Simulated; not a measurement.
# Zn8Cl16Br, r2SCAN: a self-consistent calculation at fixed positions

Program: an electronic-structure code (development build), plane waves with its own PAW datasets. The cell is a crystal's, with a point defect. It was generated, and needn't be a real material.

## Input

Lengths are in Å, energies in eV and positions fractional. Keys for the starting density, mixing and convergence are left out.

```yaml
crystal:
  lattice:
    - [2.274956, -3.308247, -6.530982]
    - [0.001818, 4.010862, -6.529123]
    - [10.661294, 3.307293, 6.526795]
  atoms:
    - { symbol: Zn, position: [0.010092, 0.994894, 0.996035] }
    - { symbol: Zn, position: [0.996662, 0.486663, 0.002724] }
    - { symbol: Zn, position: [0.517391, 0.990193, 0.995681] }
    - { symbol: Zn, position: [0.493877, 0.003202, 0.514047] }
    - { symbol: Zn, position: [0.499356, 0.500868, 0.996867] }
    - { symbol: Zn, position: [0.493491, 0.498532, 0.499449] }
    - { symbol: Zn, position: [0.989292, 0.995667, 0.502448] }
    - { symbol: Zn, position: [0.987792, 0.506907, 0.49671] }
    - { symbol: Cl, position: [0.625848, 0.131408, 0.377043] }
    - { symbol: Cl, position: [0.633056, 0.632031, 0.379239] }
    - { symbol: Cl, position: [0.130637, 0.14052, 0.385285] }
    - { symbol: Cl, position: [0.122998, 0.126603, 0.868727] }
    - { symbol: Cl, position: [0.140038, 0.629092, 0.376748] }
    - { symbol: Cl, position: [0.137897, 0.622406, 0.881404] }
    - { symbol: Cl, position: [0.624021, 0.122222, 0.873239] }
    - { symbol: Cl, position: [0.621469, 0.627026, 0.868609] }
    - { symbol: Cl, position: [0.367077, 0.382993, 0.1273] }
    - { symbol: Cl, position: [0.367829, 0.876975, 0.125377] }
    - { symbol: Cl, position: [0.884329, 0.357496, 0.116576] }
    - { symbol: Cl, position: [0.879451, 0.371347, 0.624599] }
    - { symbol: Cl, position: [0.875689, 0.869905, 0.124992] }
    - { symbol: Cl, position: [0.892941, 0.868181, 0.624949] }
    - { symbol: Cl, position: [0.385355, 0.369084, 0.625496] }
    - { symbol: Cl, position: [0.383001, 0.868076, 0.621344] }
    - { symbol: Br, position: [0.691444, 0.7824, 0.246705] }
kpoints:
  mp_grid: { grid: [3, 3, 2], shift: [0.5, 0.5, 0.5] }
magnetization:
  spin_polarized: false
scf:
  occupations: { method: cold, width: 0.014 }
  lower_state_search: "off"
hamiltonian:
  pseudopotentials: { kind: paw }
  xc: r2scan
basis:
  ecutwfc: 500
```

## Result

- Free energy: -46757.5689 eV per cell, -1870.3028 eV per atom (its zero depends on the PAW datasets)
- Energy extrapolated to zero smearing: -46757.5686 eV per cell
- Valence electrons: 215
- k-points at the start of the run: 9
- Spin: not polarised

Electrons near each atom are the smooth valence density's integral over a sphere (radii in Å: Zn 1.40, Cl 1.28, Br 1.40). The spheres may overlap, only waves up to 11 Å⁻¹ are summed, and the values aren't ionic charges.

| Atom | Electrons |
|---|---|
| Zn 1 | 10.79 |
| Zn 2 | 10.71 |
| Zn 3 | 10.68 |
| Zn 4 | 10.75 |
| Zn 5 | 10.70 |
| Zn 6 | 10.80 |
| Zn 7 | 10.74 |
| Zn 8 | 10.74 |
| Cl 9 | 6.18 |
| Cl 10 | 6.18 |
| Cl 11 | 6.15 |
| Cl 12 | 6.13 |
| Cl 13 | 6.15 |
| Cl 14 | 6.16 |
| Cl 15 | 6.14 |
| Cl 16 | 6.13 |
| Cl 17 | 6.13 |
| Cl 18 | 6.19 |
| Cl 19 | 6.17 |
| Cl 20 | 6.14 |
| Cl 21 | 6.14 |
| Cl 22 | 6.15 |
| Cl 23 | 6.15 |
| Cl 24 | 6.17 |
| Br 25 | 6.16 |

Long-wave Fourier components of the smooth valence density, as its integral over the cell times exp(-iG·r), in electrons:

| h k l | d, Å | Re | Im |
|---|---|---|---|
| 0 0 1 | 12.153 | -0.57 | -4.17 |
| 1 0 0 | 6.532 | -1.99 | 5.20 |
| 1 1 -1 | 6.530 | 0.31 | -7.37 |
| 0 1 0 | 6.529 | 0.91 | 5.82 |
| 1 1 0 | 6.239 | -4.69 | -0.84 |
| 1 0 -1 | 6.237 | -3.96 | -0.60 |
| 0 1 -1 | 6.236 | -5.49 | -0.86 |
| 0 0 2 | 6.076 | 80.5 | -0.79 |
| 1 0 1 | 5.368 | 5.12 | 0.11 |
| 0 1 1 | 5.365 | 5.44 | 0.84 |
| 1 1 -2 | 5.364 | 5.53 | -0.92 |
| 1 1 1 | 4.910 | 0.47 | 3.90 |
| 0 1 -2 | 4.908 | -1.61 | -2.55 |
| 1 0 -2 | 4.907 | 2.98 | -3.36 |

This state isn't known to be the ground state.
